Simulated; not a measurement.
# Co2S8Mo4, a composed functional: a self-consistent calculation at fixed positions

Program: an electronic-structure code (development build), plane waves with its own PAW datasets. The cell is a slab in vacuum. It was generated, and needn't be a real material.

## Input

Lengths are in Å, energies in eV and positions fractional. Keys for the starting density, mixing and convergence are left out.

```yaml
crystal:
  lattice:
    - [6.053675, 0.0, 0.0]
    - [-2.756618, -6.058799, 0.0]
    - [0.0, 0.0, 18.461547]
  atoms:
    - { symbol: Co, position: [0.959257, 0.85561, 0.167052] }
    - { symbol: Co, position: [0.881998, 0.713082, 0.335719] }
    - { symbol: S, position: [0.991177, 0.682786, 0.05485] }
    - { symbol: S, position: [0.938367, 0.527041, 0.226019] }
    - { symbol: S, position: [0.930906, 0.195396, 0.098772] }
    - { symbol: S, position: [0.879139, 0.05329, 0.276966] }
    - { symbol: S, position: [0.432508, 0.211637, 0.009336] }
    - { symbol: S, position: [0.384473, 0.04644, 0.186661] }
    - { symbol: S, position: [0.481125, 0.65134, 0.148171] }
    - { symbol: S, position: [0.445845, 0.495184, 0.322651] }
    - { symbol: Mo, position: [0.313089, 0.51004, 0.036553] }
    - { symbol: Mo, position: [0.24059, 0.364973, 0.213137] }
    - { symbol: Mo, position: [0.661179, 0.393333, 0.117879] }
    - { symbol: Mo, position: [0.562999, 0.227906, 0.294653] }
kpoints:
  mp_grid: { grid: [3, 3, 1], shift: [0.5, 0.5, 0.0] }
magnetization:
  spin_polarized: false
scf:
  occupations: { method: fermi_dirac }
  lower_state_search: "off"
hamiltonian:
  pseudopotentials: { kind: paw }
  xc:
    exchange: { pbe: { weight: 1.0, kappa: 1.038, mu: 0.102 } }
    correlation: pbesol
basis:
  ecutwfc: 420
```

## Result

- Free energy: -36741.6164 eV per cell, -2624.4012 eV per atom (its zero depends on the PAW datasets)
- Energy extrapolated to zero smearing: -36741.2978 eV per cell
- Valence electrons: 138
- k-points at the start of the run: 5
- Spin: not polarised

Electrons near each atom are the smooth valence density's integral over a sphere (radii in Å: Co 1.39, S 1.32, Mo 1.40). The spheres may overlap, only waves up to 11 Å⁻¹ are summed, and the values aren't ionic charges.

| Atom | Electrons |
|---|---|
| Co 1 | 16.45 |
| Co 2 | 16.14 |
| S 3 | 5.25 |
| S 4 | 5.38 |
| S 5 | 5.20 |
| S 6 | 5.22 |
| S 7 | 5.21 |
| S 8 | 5.36 |
| S 9 | 5.63 |
| S 10 | 5.50 |
| Mo 11 | 12.46 |
| Mo 12 | 12.81 |
| Mo 13 | 12.68 |
| Mo 14 | 12.63 |

Long-wave Fourier components of the smooth valence density, as the integral over the cell of the density times exp(-iG·r), in electrons:

| h k l | d, Å | Re | Im |
|---|---|---|---|
| 0 0 1 | 18.462 | 41.9 | -101 |
| 0 0 2 | 9.231 | -33.6 | -31.4 |
| 0 0 3 | 6.154 | 5.02 | -0.47 |
| 0 1 0 | 6.059 | -23.6 | -3.14 |
| 0 1 1 | 5.757 | -13.3 | 4.61 |
| 0 1 -1 | 5.757 | -10.9 | -18.9 |
| 1 0 0 | 5.510 | 5.66 | 6.50 |
| 1 -1 0 | 5.317 | 25.6 | -26.0 |
| 1 0 1 | 5.280 | 8.25 | -19.8 |
| 1 0 -1 | 5.280 | -13.2 | -2.72 |
| 1 -1 1 | 5.110 | -17.6 | -17.3 |
| 1 -1 -1 | 5.110 | 27.0 | 22.9 |
| 0 1 2 | 5.065 | -13.0 | 6.43 |
| 0 1 -2 | 5.065 | -1.97 | -3.08 |

This state isn't known to be the ground state. Spin polarisation was switched off, and a magnetic state may lie much lower.
